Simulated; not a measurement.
# F2O2KPb, PBE: a self-consistent calculation at fixed positions

Program: an electronic-structure code (development build), plane waves with its own PAW datasets. The cell is a known structure type with other elements put in, then strained and with its atoms displaced. It was generated, and needn't be a real material.

## Input

Lengths are in Å, energies in eV and positions fractional. Keys for the starting density, mixing and convergence are left out.

```yaml
crystal:
  lattice:
    - [1.308612, -3.92784, -0.001527]
    - [0.006223, 2.175018, -3.635002]
    - [5.35661, 3.896523, -0.029608]
  atoms:
    - { symbol: F, position: [0.340766, 0.684188, 0.041789] }
    - { symbol: F, position: [0.573966, 0.312412, 0.92651] }
    - { symbol: O, position: [0.08205, 0.862133, 0.296705] }
    - { symbol: O, position: [0.942987, 0.145569, 0.708723] }
    - { symbol: K, position: [0.422324, 0.433189, 0.491633] }
    - { symbol: Pb, position: [0.045989, 0.005148, 0.016385] }
kpoints:
  mp_grid: { grid: [5, 5, 3], shift: [0.0, 0.5, 0.5] }
magnetization:
  spin_polarized: false
scf:
  occupations: { method: fermi_dirac }
  lower_state_search: "off"
hamiltonian:
  pseudopotentials: { kind: paw }
  xc: pbe
basis:
  ecutwfc: 420
```

## Result

- Free energy: -16191.4437 eV per cell, -2698.5739 eV per atom (its zero depends on the PAW datasets)
- Energy extrapolated to zero smearing: -16191.3317 eV per cell
- Valence electrons: 49
- k-points at the start of the run: 38
- Spin: not polarised

Electrons near each atom are the smooth valence density's integral over a sphere (radii in Å: F 0.96, O 0.95, K 1.40, Pb 1.40). The spheres may overlap, only waves up to 11 Å⁻¹ are summed, and the values aren't ionic charges.

| Atom | Electrons |
|---|---|
| F 1 | 6.71 |
| F 2 | 6.71 |
| O 3 | 5.73 |
| O 4 | 5.53 |
| K 5 | 7.90 |
| Pb 6 | 12.81 |

Long-wave Fourier components of the smooth valence density, as its integral over the cell times exp(-iG·r), in electrons:

| h k l | d, Å | Re | Im |
|---|---|---|---|
| 0 0 1 | 6.196 | 13.2 | -0.30 |
| 0 1 0 | 3.632 | 4.82 | -2.81 |
| 1 0 0 | 3.556 | 3.43 | -8.22 |
| 1 -1 -1 | 3.536 | 3.64 | -2.82 |
| 0 1 1 | 3.435 | 18.4 | 1.14 |
| 1 -1 0 | 3.376 | 12.2 | -2.81 |
| 1 0 -1 | 3.363 | 9.41 | -0.08 |
| 0 0 2 | 3.098 | 13.0 | 0.97 |
| 0 1 -1 | 2.900 | -3.79 | 3.03 |
| 1 0 1 | 2.865 | -4.30 | -3.27 |
| 1 -1 -2 | 2.836 | -3.62 | -0.89 |
| 0 1 2 | 2.619 | -2.05 | -2.65 |
| 1 -1 1 | 2.603 | -6.11 | -2.05 |
| 1 0 -2 | 2.583 | -6.84 | -1.83 |

This state isn't known to be the ground state.
